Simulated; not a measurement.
# O8Te2Se2, r2SCAN with spin-orbit coupling: a self-consistent calculation at fixed positions

Program: an electronic-structure code (development build), plane waves with its own PAW datasets. The cell matches entry 1529799 of the Crystallography Open Database, at 0.990 times its volume per atom.

## Input

Lengths are in Å, energies in eV and positions fractional. Keys for the starting density, mixing and convergence are left out.

```yaml
crystal:
  lattice:
    - [4.341378, 0.0, 0.0]
    - [-0.082761, 6.677997, 0.0]
    - [-2.124873, -3.343997, 6.202848]
  atoms:
    - { symbol: O, position: [0.358, 0.786, 0.207] }
    - { symbol: Te, position: [0.3593, 0.113, 0.2257] }
    - { symbol: O, position: [0.832, 0.251, 0.494] }
    - { symbol: O, position: [0.695, 0.057, 0.1] }
    - { symbol: O, position: [0.353, 0.422, 0.22] }
    - { symbol: O, position: [0.84, 0.758, 0.508] }
    - { symbol: Se, position: [0.8841, 0.373, 0.7582] }
    - { symbol: Te, position: [0.6364, 0.8902, 0.7798] }
    - { symbol: O, position: [0.098, 0.958, 0.906] }
    - { symbol: O, position: [0.644, 0.578, 0.787] }
    - { symbol: O, position: [0.626, 0.195, 0.769] }
    - { symbol: Se, position: [0.6283, 0.6174, 0.2464] }
kpoints:
  mp_grid: { grid: [5, 3, 3], shift: [0.0, 0.5, 0.0] }
magnetization:
  noncollinear: true
  spin_orbit: true
scf:
  occupations: { method: fermi_dirac }
hamiltonian:
  pseudopotentials: { kind: paw_fr }
  xc: r2scan
basis:
  ecutwfc: 500
```

## Result

- Free energy: -29454.6069 eV per cell, -2454.5506 eV per atom (its zero depends on the PAW datasets)
- Energy extrapolated to zero smearing: -29454.6069 eV per cell
- Valence electrons: 112
- k-points at the start of the run: 23
- Spin: spinor wavefunctions, with every site's spin moment under 0.01 μB

Electrons near each atom are the smooth valence density's integral over a sphere (radii in Å: O 0.95, Te 1.40, Se 1.40). The spheres may overlap, only waves up to 11 Å⁻¹ are summed, and the values aren't ionic charges.

| Atom | Electrons |
|---|---|
| O 1 | 5.83 |
| Te 2 | 14.29 |
| O 3 | 5.81 |
| O 4 | 5.82 |
| O 5 | 5.87 |
| O 6 | 5.82 |
| Se 7 | 16.92 |
| Te 8 | 14.30 |
| O 9 | 5.82 |
| O 10 | 5.82 |
| O 11 | 5.87 |
| Se 12 | 17.05 |

Long-wave Fourier components of the smooth valence density, as the integral over the cell of the density times exp(-iG·r), in electrons:

| h k l | d, Å | Re | Im |
|---|---|---|---|
| 0 0 1 | 6.203 | 8.11 | -0.09 |
| 0 1 -1 | 5.882 | 4.26 | -0.81 |
| 0 1 0 | 5.878 | 4.36 | -1.10 |
| 1 0 0 | 4.098 | -19.2 | 27.1 |
| 1 0 -1 | 4.096 | 19.2 | -27.3 |
| 1 -1 0 | 3.660 | 0.01 | 0.11 |
| 1 1 -1 | 3.619 | 0.10 | 0.01 |
| 0 1 -2 | 3.517 | 13.7 | 1.55 |
| 0 1 1 | 3.514 | 13.4 | 1.61 |
| 0 2 -1 | 3.339 | 48.2 | 0.01 |
| 1 -1 1 | 3.154 | -8.75 | -18.2 |
| 1 -1 -1 | 3.151 | 8.49 | 19.2 |
| 1 1 0 | 3.126 | -8.09 | -18.0 |
| 1 1 -2 | 3.126 | 7.40 | 18.9 |

This state isn't known to be the ground state.
